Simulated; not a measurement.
# LaB6Sc4Rh4, PBE: a self-consistent calculation at fixed positions

Program: an electronic-structure code (development build), plane waves with its own PAW datasets. The cell is a stack of two films. It was generated, and needn't be a real material.

## Input

Lengths are in Å, energies in eV and positions fractional. Keys for the starting density, mixing and convergence are left out.

```yaml
crystal:
  lattice:
    - [3.523564, 0.022131, -0.055753]
    - [0.026121, 4.293361, 0.049229]
    - [-0.20691, 0.154792, 13.933239]
  atoms:
    - { symbol: La, position: [0.595284, 0.305844, 0.212949] }
    - { symbol: B, position: [0.100072, 0.806388, 0.275396] }
    - { symbol: B, position: [0.098396, 0.803943, 0.145672] }
    - { symbol: B, position: [0.801836, 0.803166, 0.049562] }
    - { symbol: B, position: [0.394817, 0.800418, 0.04981] }
    - { symbol: B, position: [0.085387, 0.503705, 0.047402] }
    - { symbol: B, position: [0.101216, 0.097809, 0.048717] }
    - { symbol: Sc, position: [0.894172, 0.651439, 0.440651] }
    - { symbol: Sc, position: [0.907214, 0.148226, 0.593275] }
    - { symbol: Sc, position: [0.894621, 0.661152, 0.74257] }
    - { symbol: Sc, position: [0.894455, 0.158791, 0.893797] }
    - { symbol: Rh, position: [0.397197, 0.156395, 0.438089] }
    - { symbol: Rh, position: [0.407473, 0.658059, 0.592218] }
    - { symbol: Rh, position: [0.402737, 0.161247, 0.738725] }
    - { symbol: Rh, position: [0.407026, 0.641827, 0.893329] }
kpoints:
  mp_grid: { grid: [5, 4, 2], shift: [0.0, 0.0, 0.0] }
magnetization:
  spin_polarized: false
scf:
  occupations: { method: gaussian, width: 0.2407 }
hamiltonian:
  pseudopotentials: { kind: paw }
  xc: pbe
basis:
  ecutwfc: 420
```

## Result

- Free energy: -41344.2196 eV per cell, -2756.2813 eV per atom (its zero depends on the PAW datasets)
- Energy extrapolated to zero smearing: -41344.1172 eV per cell
- Valence electrons: 141
- k-points at the start of the run: 22
- Spin: not polarised

Electrons near each atom are the smooth valence density's integral over a sphere (radii in Å: La 1.40, B 1.15, Sc 1.40, Rh 1.40). The spheres may overlap, only waves up to 11 Å⁻¹ are summed, and the values aren't ionic charges.

| Atom | Electrons |
|---|---|
| La 1 | 8.24 |
| B 2 | 2.58 |
| B 3 | 3.39 |
| B 4 | 3.96 |
| B 5 | 3.91 |
| B 6 | 3.39 |
| B 7 | 3.53 |
| Sc 8 | 9.69 |
| Sc 9 | 9.87 |
| Sc 10 | 9.87 |
| Sc 11 | 9.79 |
| Rh 12 | 16.21 |
| Rh 13 | 16.39 |
| Rh 14 | 16.40 |
| Rh 15 | 16.35 |

Long-wave Fourier components of the smooth valence density, as its integral over the cell times exp(-iG·r), in electrons:

| h k l | d, Å | Re | Im |
|---|---|---|---|
| 0 0 1 | 13.925 | -13.6 | 30.1 |
| 0 0 2 | 6.963 | 6.39 | 4.04 |
| 0 0 3 | 4.642 | -10.7 | -0.75 |
| 0 1 0 | 4.292 | -0.80 | -0.03 |
| 0 1 1 | 4.128 | -6.71 | 3.96 |
| 0 1 -1 | 4.076 | 0.39 | 7.21 |
| 0 1 2 | 3.692 | 2.17 | 7.91 |
| 0 1 -2 | 3.617 | -4.23 | 8.39 |
| 1 0 0 | 3.522 | -16.1 | -10.8 |
| 0 0 4 | 3.481 | -5.67 | 15.5 |
| 1 0 -1 | 3.440 | 0.93 | 9.00 |
| 1 0 1 | 3.390 | 10.3 | -4.23 |
| 0 1 3 | 3.188 | -7.79 | -8.88 |
| 1 0 -2 | 3.183 | 0.96 | -0.49 |

This state isn't known to be the ground state.
